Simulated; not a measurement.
# Mg2N4Be4, a composed functional: a self-consistent calculation at fixed positions

Program: an electronic-structure code (development build), plane waves with its own PAW datasets. The cell is strained, with displaced atoms. It was generated, and needn't be a real material.

## Input

Lengths are in Å, energies in eV and positions fractional. Keys for the starting density, mixing and convergence are left out.

```yaml
crystal:
  lattice:
    - [4.476861, 2.601615, -0.01449]
    - [-1.485017, 2.589022, 0.008288]
    - [1.476315, 2.600474, 5.113646]
  atoms:
    - { symbol: Mg, position: [0.989021, 4.2e-05, 0.004601] }
    - { symbol: Mg, position: [0.507215, 0.524691, 0.990272] }
    - { symbol: "N", position: [0.034017, 0.354785, 0.272806] }
    - { symbol: "N", position: [0.537845, 0.880875, 0.265214] }
    - { symbol: "N", position: [0.49719, 0.141896, 0.724166] }
    - { symbol: "N", position: [0.962082, 0.683766, 0.729068] }
    - { symbol: Be, position: [0.362019, 0.717778, 0.62017] }
    - { symbol: Be, position: [0.851252, 0.199391, 0.613979] }
    - { symbol: Be, position: [0.148566, 0.812996, 0.380584] }
    - { symbol: Be, position: [0.655192, 0.335436, 0.385193] }
kpoints:
  mp_grid: { grid: [4, 6, 4], shift: [0.5, 0.5, 0.0] }
magnetization:
  spin_polarized: false
scf:
  occupations: { method: fermi_dirac }
  lower_state_search: "off"
hamiltonian:
  pseudopotentials: { kind: paw }
  xc: { exchange: r2scan, correlation: pbe }
basis:
  ecutwfc: 500
```

## Result

- Free energy: -5777.9342 eV per cell, -577.7934 eV per atom (its zero depends on the PAW datasets)
- Energy extrapolated to zero smearing: -5777.9342 eV per cell
- Valence electrons: 48
- k-points at the start of the run: 48
- Spin: not polarised

Electrons near each atom are the smooth valence density's integral over a sphere (radii in Å: Mg 1.40, N 1.02, Be 1.31). The spheres may overlap, only waves up to 11 Å⁻¹ are summed, and the values aren't ionic charges.

| Atom | Electrons |
|---|---|
| Mg 1 | 9.53 |
| Mg 2 | 9.65 |
| N 3 | 5.16 |
| N 4 | 5.12 |
| N 5 | 5.20 |
| N 6 | 5.14 |
| Be 7 | 3.08 |
| Be 8 | 3.86 |
| Be 9 | 3.33 |
| Be 10 | 3.45 |

Long-wave Fourier components of the smooth valence density, as the integral over the cell of the density times exp(-iG·r), in electrons:

| h k l | d, Å | Re | Im |
|---|---|---|---|
| 0 0 1 | 5.117 | 11.0 | 0.23 |
| 1 0 0 | 4.631 | -0.13 | 2.15 |
| 1 0 1 | 4.610 | -0.94 | -0.17 |
| 0 1 1 | 2.869 | -0.93 | 1.09 |
| 0 1 0 | 2.861 | 1.28 | 1.19 |
| 1 0 -1 | 2.856 | 0.64 | 1.44 |
| 1 0 2 | 2.841 | 0.37 | -0.65 |
| 1 1 1 | 2.592 | 5.29 | 0.38 |
| 2 0 1 | 2.589 | 6.89 | 0.96 |
| 1 -1 0 | 2.579 | 6.95 | 1.02 |
| 0 0 2 | 2.558 | 1.40 | 0.09 |
| 2 0 0 | 2.315 | 22.2 | -0.72 |
| 1 1 2 | 2.314 | 21.9 | -1.53 |
| 1 1 0 | 2.310 | 5.54 | 0.24 |

This state isn't known to be the ground state.
